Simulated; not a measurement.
# S8Ga4Ag4Se, r2SCAN: a self-consistent calculation at fixed positions

Program: an electronic-structure code (development build), plane waves with its own PAW datasets. The cell is a crystal's, with a point defect. It was generated, and needn't be a real material.

## Input

Lengths are in Å, energies in eV and positions fractional. Keys for the starting density, mixing and convergence are left out.

```yaml
crystal:
  lattice:
    - [4.230431, 8.15576, 4.995184]
    - [4.072035, -4.089049, 0.023842]
    - [3.884167, -0.007198, -4.947207]
  atoms:
    - { symbol: S, position: [0.506579, 0.713523, 0.265943] }
    - { symbol: S, position: [0.984164, 0.654937, 0.778823] }
    - { symbol: S, position: [0.308816, 0.968534, 0.602843] }
    - { symbol: S, position: [0.862858, 0.029504, 0.128655] }
    - { symbol: Ga, position: [0.32602, 0.424952, 0.2636] }
    - { symbol: Ga, position: [0.820453, 0.372214, 0.85345] }
    - { symbol: Ga, position: [0.188382, 0.622791, 0.681969] }
    - { symbol: Ga, position: [0.672885, 0.611832, 0.15453] }
    - { symbol: S, position: [0.241439, 0.281989, 0.006133] }
    - { symbol: S, position: [0.76078, 0.232461, 0.476672] }
    - { symbol: S, position: [0.155462, 0.485854, 0.385379] }
    - { symbol: S, position: [0.639947, 0.536587, 0.827005] }
    - { symbol: Ag, position: [0.03394, 0.880279, 0.096328] }
    - { symbol: Ag, position: [0.55493, 0.892763, 0.563094] }
    - { symbol: Ag, position: [0.459412, 0.093756, 0.962529] }
    - { symbol: Ag, position: [0.956845, 0.083479, 0.421471] }
    - { symbol: Se, position: [0.438897, 0.649216, 0.961134] }
kpoints:
  mp_grid: { grid: [2, 4, 3], shift: [0.5, 0.5, 0.5] }
magnetization:
  spin_polarized: false
scf:
  occupations: { method: fermi_dirac, width: 0.0224 }
  lower_state_search: "off"
hamiltonian:
  pseudopotentials: { kind: paw }
  xc: r2scan
basis:
  ecutwfc: 500
```

## Result

- Free energy: -58298.0450 eV per cell, -3429.2968 eV per atom (its zero depends on the PAW datasets)
- Energy extrapolated to zero smearing: -58298.0450 eV per cell
- Valence electrons: 192
- k-points at the start of the run: 12
- Spin: not polarised

Electrons near each atom are the smooth valence density's integral over a sphere (radii in Å: S 1.32, Ga 1.40, Ag 1.40, Se 1.40). The spheres may overlap, only waves up to 11 Å⁻¹ are summed, and the values aren't ionic charges.

| Atom | Electrons |
|---|---|
| S 1 | 5.93 |
| S 2 | 5.68 |
| S 3 | 5.68 |
| S 4 | 5.93 |
| Ga 5 | 13.09 |
| Ga 6 | 12.75 |
| Ga 7 | 12.75 |
| Ga 8 | 12.13 |
| S 9 | 5.62 |
| S 10 | 5.31 |
| S 11 | 5.48 |
| S 12 | 5.57 |
| Ag 13 | 18.14 |
| Ag 14 | 18.29 |
| Ag 15 | 18.15 |
| Ag 16 | 18.37 |
| Se 17 | 15.98 |

Long-wave Fourier components of the smooth valence density, as its integral over the cell times exp(-iG·r), in electrons:

| h k l | d, Å | Re | Im |
|---|---|---|---|
| 1 0 0 | 10.082 | -13.2 | -4.01 |
| 0 0 1 | 5.668 | 19.7 | -5.38 |
| 0 1 0 | 5.055 | 6.09 | 16.8 |
| 2 0 0 | 5.041 | 30.7 | 9.08 |
| 1 -1 0 | 5.016 | 3.40 | 19.9 |
| 1 0 -1 | 4.970 | -13.7 | 7.80 |
| 0 1 1 | 4.933 | -19.4 | -1.68 |
| 1 -1 -1 | 4.926 | 3.76 | 13.0 |
| 1 0 1 | 4.912 | -14.6 | -13.3 |
| 1 1 0 | 4.145 | 15.2 | -4.49 |
| 2 -1 0 | 4.082 | 19.7 | -15.2 |
| 1 1 1 | 4.061 | 12.6 | -17.0 |
| 2 -1 -1 | 4.048 | 3.90 | -6.71 |
| 2 0 -1 | 3.793 | 7.21 | 20.6 |

This state isn't known to be the ground state.
